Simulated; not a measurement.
# Ga2MnCo, PBE: a self-consistent calculation at fixed positions

Program: an electronic-structure code (development build), plane waves with its own PAW datasets. The cell is disordered. It was generated, and needn't be a real material.

## Input

Lengths are in Å, energies in eV and positions fractional. Keys for the starting density, mixing and convergence are left out.

```yaml
crystal:
  lattice:
    - [4.41815, 0.682102, -0.728063]
    - [0.169756, 2.930661, -1.464902]
    - [0.139934, 1.993336, 3.056187]
  atoms:
    - { symbol: Ga, position: [0.057115, 0.521419, 0.586476] }
    - { symbol: Ga, position: [0.303638, 0.158523, 0.130886] }
    - { symbol: Mn, position: [0.526021, 0.698688, 0.684319] }
    - { symbol: Co, position: [0.831696, 0.004079, 0.07483] }
kpoints:
  mp_grid: { grid: [4, 6, 5], shift: [0.5, 0.0, 0.0] }
magnetization:
  spin_polarized: false
scf:
  occupations: { method: fermi_dirac }
  lower_state_search: "off"
hamiltonian:
  pseudopotentials: { kind: paw }
  xc: pbe
basis:
  ecutwfc: 420
```

## Result

- Free energy: -16588.9015 eV per cell, -4147.2254 eV per atom (its zero depends on the PAW datasets)
- Energy extrapolated to zero smearing: -16588.7862 eV per cell
- Valence electrons: 58
- k-points at the start of the run: 60
- Spin: not polarised

Electrons near each atom are the smooth valence density's integral over a sphere (radii in Å: Ga 1.40, Mn 1.40, Co 1.39). The spheres may overlap, only waves up to 11 Å⁻¹ are summed, and the values aren't ionic charges.

| Atom | Electrons |
|---|---|
| Ga 1 | 12.67 |
| Ga 2 | 12.72 |
| Mn 3 | 14.74 |
| Co 4 | 16.86 |

Long-wave Fourier components of the smooth valence density, as its integral over the cell times exp(-iG·r), in electrons:

| h k l | d, Å | Re | Im |
|---|---|---|---|
| 1 0 0 | 4.373 | 1.36 | 0.91 |
| 0 0 1 | 3.623 | 5.87 | 2.23 |
| 0 1 0 | 3.146 | 5.37 | 3.31 |
| 1 1 0 | 2.943 | -8.65 | 2.70 |
| 1 0 -1 | 2.856 | 1.45 | 11.3 |
| 1 0 1 | 2.728 | -0.84 | 0.47 |
| 0 1 1 | 2.536 | 7.58 | -24.8 |
| 1 1 1 | 2.385 | 14.1 | 8.17 |
| 1 -1 0 | 2.287 | 6.16 | 12.5 |
| 0 1 -1 | 2.242 | 32.1 | 5.45 |
| 1 1 -1 | 2.195 | -3.42 | 6.20 |
| 2 0 0 | 2.186 | 2.10 | 5.93 |
| 2 1 0 | 2.065 | -8.76 | 28.6 |
| 1 -1 -1 | 2.042 | 18.6 | 5.35 |

This state isn't known to be the ground state.
